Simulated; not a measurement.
# La2Cu2Sn2, r2SCAN: a self-consistent calculation at fixed positions

Program: an electronic-structure code (development build), plane waves with its own PAW datasets. The cell is a known structure type with other elements put in, at an estimated volume. It was generated, and needn't be a real material.

## Input

Lengths are in Å, energies in eV and positions fractional. Keys for the starting density, mixing and convergence are left out.

```yaml
crystal:
  lattice:
    - [4.524981, 0.0, 0.0]
    - [-2.26249, 3.91875, 0.0]
    - [0.0, 0.0, 8.651042]
  atoms:
    - { symbol: La, position: [0.0, 0.0, 0.0] }
    - { symbol: La, position: [0.0, 0.0, 0.5] }
    - { symbol: Cu, position: [0.3333, 0.6667, 0.25] }
    - { symbol: Cu, position: [0.6666, 0.3333, 0.75] }
    - { symbol: Sn, position: [0.3333, 0.6667, 0.75] }
    - { symbol: Sn, position: [0.6666, 0.3333, 0.25] }
kpoints:
  mp_grid: { grid: [5, 5, 2], shift: [0.0, 0.0, 0.5] }
magnetization:
  spin_polarized: false
scf:
  occupations: { method: fermi_dirac }
  lower_state_search: "off"
hamiltonian:
  pseudopotentials: { kind: paw }
  xc: r2scan
basis:
  ecutwfc: 500
```

## Result

- Free energy: -37873.1203 eV per cell, -6312.1867 eV per atom (its zero depends on the PAW datasets)
- Energy extrapolated to zero smearing: -37873.0877 eV per cell
- Valence electrons: 88
- k-points at the start of the run: 9
- Spin: not polarised

Electrons near each atom are the smooth valence density's integral over a sphere (radii in Å: La 1.40, Cu 1.40, Sn 1.40). The spheres may overlap, only waves up to 11 Å⁻¹ are summed, and the values aren't ionic charges.

| Atom | Electrons |
|---|---|
| La 1 | 8.08 |
| La 2 | 8.08 |
| Cu 3 | 18.51 |
| Cu 4 | 18.51 |
| Sn 5 | 12.50 |
| Sn 6 | 12.50 |

Long-wave Fourier components of the smooth valence density, as its integral over the cell times exp(-iG·r), in electrons:

| h k l | d, Å | Re | Im |
|---|---|---|---|
| 0 0 2 | 4.325 | -41.6 | 0.00 |
| 0 1 0 | 3.919 | -14.7 | 0.00 |
| 1 0 0 | 3.919 | -14.7 | -0.01 |
| 1 -1 0 | 3.919 | -14.7 | -0.01 |
| 0 1 1 | 3.570 | 10.8 | 0.00 |
| 0 1 -1 | 3.570 | -10.8 | 0.00 |
| 1 0 1 | 3.570 | -10.8 | 0.00 |
| 1 0 -1 | 3.570 | 10.8 | 0.00 |
| 1 -1 1 | 3.570 | 10.8 | 0.00 |
| 1 -1 -1 | 3.570 | -10.8 | 0.00 |
| 0 1 2 | 2.904 | 29.7 | 0.00 |
| 0 1 -2 | 2.904 | 29.7 | 0.00 |
| 1 0 2 | 2.904 | 29.7 | 0.01 |
| 1 0 -2 | 2.904 | 29.7 | 0.01 |

This state isn't known to be the ground state.
